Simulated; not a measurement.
# Pd4V2Eu4Se4, PBE: a self-consistent calculation at fixed positions

Program: an electronic-structure code (development build), plane waves with its own PAW datasets. The cell is a stack of two films. It was generated, and needn't be a real material.

## Input

Lengths are in Å, energies in eV and positions fractional. Keys for the starting density, mixing and convergence are left out.

```yaml
crystal:
  lattice:
    - [4.437278, -0.048474, -0.042495]
    - [-0.049128, 4.417246, -0.051418]
    - [-0.16411, -0.195927, 17.31407]
  atoms:
    - { symbol: Pd, position: [0.622287, 0.456768, 0.045371] }
    - { symbol: Pd, position: [0.55578, 0.964849, 0.115412] }
    - { symbol: Pd, position: [0.091772, 0.994643, 0.036759] }
    - { symbol: Pd, position: [0.158356, 0.518308, 0.123682] }
    - { symbol: V, position: [0.152235, 0.012915, 0.206987] }
    - { symbol: V, position: [0.574541, 0.481952, 0.194535] }
    - { symbol: Eu, position: [0.681698, 0.84368, 0.348391] }
    - { symbol: Eu, position: [0.148363, 0.354468, 0.545702] }
    - { symbol: Eu, position: [0.623676, 0.915516, 0.716342] }
    - { symbol: Eu, position: [0.089775, 0.407191, 0.884966] }
    - { symbol: Se, position: [0.180062, 0.414671, 0.352281] }
    - { symbol: Se, position: [0.614557, 0.912681, 0.522569] }
    - { symbol: Se, position: [0.12005, 0.396239, 0.728038] }
    - { symbol: Se, position: [0.689006, 0.832811, 0.893607] }
kpoints:
  mp_grid: { grid: [4, 4, 1], shift: [0.0, 0.0, 0.0] }
magnetization:
  spin_polarized: false
scf:
  occupations: { method: fermi_dirac }
  lower_state_search: "off"
hamiltonian:
  pseudopotentials: { kind: paw }
  xc: pbe
basis:
  ecutwfc: 420
```

## Result

- Free energy: -90641.7149 eV per cell, -6474.4082 eV per atom (its zero depends on the PAW datasets)
- Energy extrapolated to zero smearing: -90639.8391 eV per cell
- Valence electrons: 230
- k-points at the start of the run: 10
- Spin: not polarised

Electrons near each atom are the smooth valence density's integral over a sphere (radii in Å: Pd 1.40, V 1.40, Eu 1.40, Se 1.40). The spheres may overlap, only waves up to 11 Å⁻¹ are summed, and the values aren't ionic charges.

| Atom | Electrons |
|---|---|
| Pd 1 | 17.40 |
| Pd 2 | 17.66 |
| Pd 3 | 17.30 |
| Pd 4 | 17.67 |
| V 5 | 12.00 |
| V 6 | 12.32 |
| Eu 7 | 14.74 |
| Eu 8 | 14.69 |
| Eu 9 | 14.71 |
| Eu 10 | 14.81 |
| Se 11 | 14.98 |
| Se 12 | 15.04 |
| Se 13 | 15.11 |
| Se 14 | 15.06 |

Long-wave Fourier components of the smooth valence density, as its integral over the cell times exp(-iG·r), in electrons:

| h k l | d, Å | Re | Im |
|---|---|---|---|
| 0 0 1 | 17.308 | 36.6 | -24.2 |
| 0 0 2 | 8.654 | 7.00 | -28.5 |
| 0 0 3 | 5.769 | -10.5 | -25.4 |
| 1 0 0 | 4.436 | -3.05 | -5.38 |
| 0 1 0 | 4.416 | -4.00 | 3.04 |
| 0 0 4 | 4.327 | -16.0 | -17.5 |
| 1 0 -1 | 4.317 | 12.0 | -9.88 |
| 0 1 -1 | 4.303 | -8.77 | 2.79 |
| 1 0 1 | 4.277 | -6.69 | 13.7 |
| 0 1 1 | 4.255 | 0.26 | 5.13 |
| 1 0 -2 | 3.979 | 10.8 | -6.35 |
| 0 1 -2 | 3.971 | 16.2 | 5.81 |
| 1 0 2 | 3.917 | -14.2 | 21.5 |
| 0 1 2 | 3.897 | -0.98 | -5.95 |

This state isn't known to be the ground state.
